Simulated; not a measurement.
# Co2As4, r2SCANh: a self-consistent calculation at fixed positions

Program: an electronic-structure code (development build), plane waves with its own PAW datasets. The cell is a known structure type with other elements put in, at an estimated volume. It was generated, and needn't be a real material.

## Input

Lengths are in Å, energies in eV and positions fractional. Keys for the starting density, mixing and convergence are left out.

```yaml
crystal:
  lattice:
    - [5.304362, 0.0, 0.0]
    - [0.0, 6.042667, 0.0]
    - [0.0, 0.0, 2.900937]
  atoms:
    - { symbol: Co, position: [0.0, 0.0, 0.0], spin: 3.0 }
    - { symbol: Co, position: [0.5, 0.5, 0.5], spin: 3.0 }
    - { symbol: As, position: [0.17, 0.3666, 0.0] }
    - { symbol: As, position: [0.83, 0.6334, 0.0] }
    - { symbol: As, position: [0.67, 0.1334, 0.5] }
    - { symbol: As, position: [0.33, 0.8666, 0.5] }
kpoints:
  mp_grid: { grid: [4, 3, 6], shift: [0, 0, 0] }
magnetization:
  spin_polarized: true
scf:
  occupations: { method: methfessel_paxton, width: 0.031 }
hamiltonian:
  pseudopotentials: { kind: paw }
  xc: r2scanh
basis:
  ecutwfc: 500
```

## Result

- Free energy: -29718.6648 eV per cell, -4953.1108 eV per atom (its zero depends on the PAW datasets)
- Energy extrapolated to zero smearing: -29718.6648 eV per cell
- Valence electrons: 94
- k-points at the start of the run: 24
- Spin: collinear
- Total spin moment of the cell: about 2.0 μB

Electrons near each atom are the smooth valence density's integral over a sphere (radii in Å: Co 1.39, As 1.40). The spheres may overlap, only waves up to 11 Å⁻¹ are summed, and the values aren't ionic charges. The spin moments are the program's own, from other spheres that don't overlap.

| Atom | Electrons | Spin moment, μB |
|---|---|---|
| Co 1 | 17.06 | 1.18 |
| Co 2 | 17.06 | 1.18 |
| As 3 | 14.26 | -0.03 |
| As 4 | 14.26 | -0.03 |
| As 5 | 14.26 | -0.03 |
| As 6 | 14.26 | -0.03 |

Long-wave Fourier components of the smooth valence density, as the integral over the cell of the density times exp(-iG·r), in electrons:

| h k l | d, Å | Re | Im |
|---|---|---|---|
| 1 1 0 | 3.986 | 13.4 | 0.00 |
| 1 -1 0 | 3.986 | 13.4 | 0.00 |
| 0 2 0 | 3.021 | 21.0 | 0.00 |
| 2 0 0 | 2.652 | 3.77 | 0.00 |
| 1 2 0 | 2.625 | 31.7 | 0.00 |
| 1 -2 0 | 2.625 | -31.7 | 0.00 |
| 0 1 1 | 2.615 | -0.97 | 0.00 |
| 0 1 -1 | 2.615 | -0.97 | 0.00 |
| 1 0 1 | 2.545 | 40.3 | 0.00 |
| 1 0 -1 | 2.545 | 40.3 | 0.00 |
| 2 1 0 | 2.429 | -21.6 | 0.00 |
| 2 -1 0 | 2.429 | 21.6 | 0.00 |
| 1 1 1 | 2.346 | -21.7 | 0.00 |
| 1 1 -1 | 2.346 | -21.7 | 0.00 |

This state isn't known to be the ground state.
